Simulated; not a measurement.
# Ag3BAs3, r2SCAN: a self-consistent calculation at fixed positions

Program: an electronic-structure code (development build), plane waves with its own PAW datasets. The cell is a known structure type with other elements put in, at an estimated volume. It was generated, and needn't be a real material.

## Input

Lengths are in Å, energies in eV and positions fractional. Keys for the starting density, mixing and convergence are left out.

```yaml
crystal:
  lattice:
    - [5.61417, 3.241343, 1.281712]
    - [-5.61417, 3.241343, 1.281712]
    - [0.0, -6.482686, 1.281712]
  atoms:
    - { symbol: Ag, position: [0.5005, 0.4995, 0.0] }
    - { symbol: Ag, position: [0.0, 0.5005, 0.4995] }
    - { symbol: Ag, position: [0.4995, 0.0, 0.5005] }
    - { symbol: B, position: [0.0, 0.0, 0.0] }
    - { symbol: As, position: [0.862, 0.138, 0.0] }
    - { symbol: As, position: [0.0, 0.862, 0.138] }
    - { symbol: As, position: [0.138, 0.0, 0.862] }
kpoints:
  mp_grid: { grid: [5, 5, 5], shift: [0.0, 0.0, 0.0] }
magnetization:
  spin_polarized: false
scf:
  occupations: { method: fermi_dirac }
  lower_state_search: "off"
hamiltonian:
  pseudopotentials: { kind: paw }
  xc: r2scan
basis:
  ecutwfc: 500
```

## Result

- Free energy: -37550.4315 eV per cell, -5364.3474 eV per atom (its zero depends on the PAW datasets)
- Energy extrapolated to zero smearing: -37550.3701 eV per cell
- Valence electrons: 105
- k-points at the start of the run: 19
- Spin: not polarised

Electrons near each atom are the smooth valence density's integral over a sphere (radii in Å: Ag 1.40, B 1.15, As 1.40). The spheres may overlap, only waves up to 11 Å⁻¹ are summed, and the values aren't ionic charges.

| Atom | Electrons |
|---|---|
| Ag 1 | 18.11 |
| Ag 2 | 18.11 |
| Ag 3 | 18.11 |
| B 4 | 6.05 |
| As 5 | 14.89 |
| As 6 | 14.89 |
| As 7 | 14.89 |

Long-wave Fourier components of the smooth valence density, as its integral over the cell times exp(-iG·r), in electrons:

| h k l | d, Å | Re | Im |
|---|---|---|---|
| 1 -1 0 | 5.614 | 0.63 | -7.33 |
| 0 1 -1 | 5.614 | 0.63 | -7.33 |
| 1 0 -1 | 5.614 | 0.63 | 7.33 |
| 0 0 1 | 3.576 | 13.4 | 0.00 |
| 0 1 0 | 3.576 | 13.4 | 0.00 |
| 1 0 0 | 3.576 | 13.4 | 0.00 |
| 1 -2 1 | 3.241 | -19.1 | 0.00 |
| 2 -1 -1 | 3.241 | -19.1 | 0.00 |
| 1 1 -2 | 3.241 | -19.1 | 0.00 |
| 1 1 -1 | 3.016 | 46.4 | 0.00 |
| 1 -1 1 | 3.016 | 46.4 | 0.00 |
| 1 -1 -1 | 3.016 | 46.4 | 0.00 |
| 2 -2 0 | 2.807 | 25.4 | -22.1 |
| 0 2 -2 | 2.807 | 25.4 | -22.1 |

This state isn't known to be the ground state.
